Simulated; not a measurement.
# F6BiPt, a composed functional: a self-consistent calculation at fixed positions

Program: an electronic-structure code (development build), plane waves with its own PAW datasets. The cell is a known structure type with other elements put in, then strained and with its atoms displaced. It was generated, and needn't be a real material.

## Input

Lengths are in Å, energies in eV and positions fractional. Keys for the starting density, mixing and convergence are left out.

```yaml
crystal:
  lattice:
    - [5.135665, -0.021268, -0.000928]
    - [-2.586252, 4.442526, -0.000309]
    - [-2.574857, 1.487081, 4.920596]
  atoms:
    - { symbol: F, position: [0.252095, 0.09272, 0.783425] }
    - { symbol: F, position: [0.918982, 0.380102, 0.786652] }
    - { symbol: F, position: [0.628064, 0.740383, 0.788416] }
    - { symbol: F, position: [0.746343, 0.905648, 0.219851] }
    - { symbol: F, position: [0.093046, 0.630381, 0.211872] }
    - { symbol: F, position: [0.374325, 0.243374, 0.209762] }
    - { symbol: Bi, position: [0.502706, 0.513353, 0.499266] }
    - { symbol: Pt, position: [0.006642, 0.004458, 0.997279] }
kpoints:
  mp_grid: { grid: [4, 4, 4], shift: [0.5, 0.5, 0.5] }
magnetization:
  spin_polarized: false
scf:
  occupations: { method: fermi_dirac }
  lower_state_search: "off"
hamiltonian:
  pseudopotentials: { kind: paw }
  xc: { exchange: r2scan, correlation: pbesol }
basis:
  ecutwfc: 500
```

## Result

- Free energy: -29840.2497 eV per cell, -3730.0312 eV per atom (its zero depends on the PAW datasets)
- Energy extrapolated to zero smearing: -29840.1899 eV per cell
- Valence electrons: 75
- k-points at the start of the run: 32
- Spin: not polarised

Electrons near each atom are the smooth valence density's integral over a sphere (radii in Å: F 0.96, Bi 1.40, Pt 1.40). The spheres may overlap, only waves up to 11 Å⁻¹ are summed, and the values aren't ionic charges.

| Atom | Electrons |
|---|---|
| F 1 | 6.83 |
| F 2 | 6.81 |
| F 3 | 6.83 |
| F 4 | 6.81 |
| F 5 | 6.83 |
| F 6 | 6.83 |
| Bi 7 | 12.70 |
| Pt 8 | 17.88 |

Long-wave Fourier components of the smooth valence density, as its integral over the cell times exp(-iG·r), in electrons:

| h k l | d, Å | Re | Im |
|---|---|---|---|
| 0 0 1 | 4.920 | 12.0 | 0.20 |
| 1 -1 -1 | 4.269 | 4.83 | -1.79 |
| 0 1 0 | 4.245 | 4.70 | 0.79 |
| 1 0 0 | 4.240 | 4.90 | -0.73 |
| 1 -1 0 | 3.817 | 25.7 | 0.00 |
| 0 1 1 | 3.799 | 25.3 | -1.77 |
| 1 0 -1 | 3.798 | 25.0 | -1.57 |
| 1 -1 -2 | 2.843 | 15.9 | -0.17 |
| 0 1 -1 | 2.836 | 14.7 | -0.35 |
| 1 0 1 | 2.834 | 15.5 | -0.26 |
| 1 -2 -1 | 2.570 | 1.24 | 1.36 |
| 2 -1 -1 | 2.568 | 1.74 | -0.07 |
| 1 1 0 | 2.552 | 0.65 | -1.48 |
| 1 -1 1 | 2.462 | 2.27 | -0.26 |

This state isn't known to be the ground state.
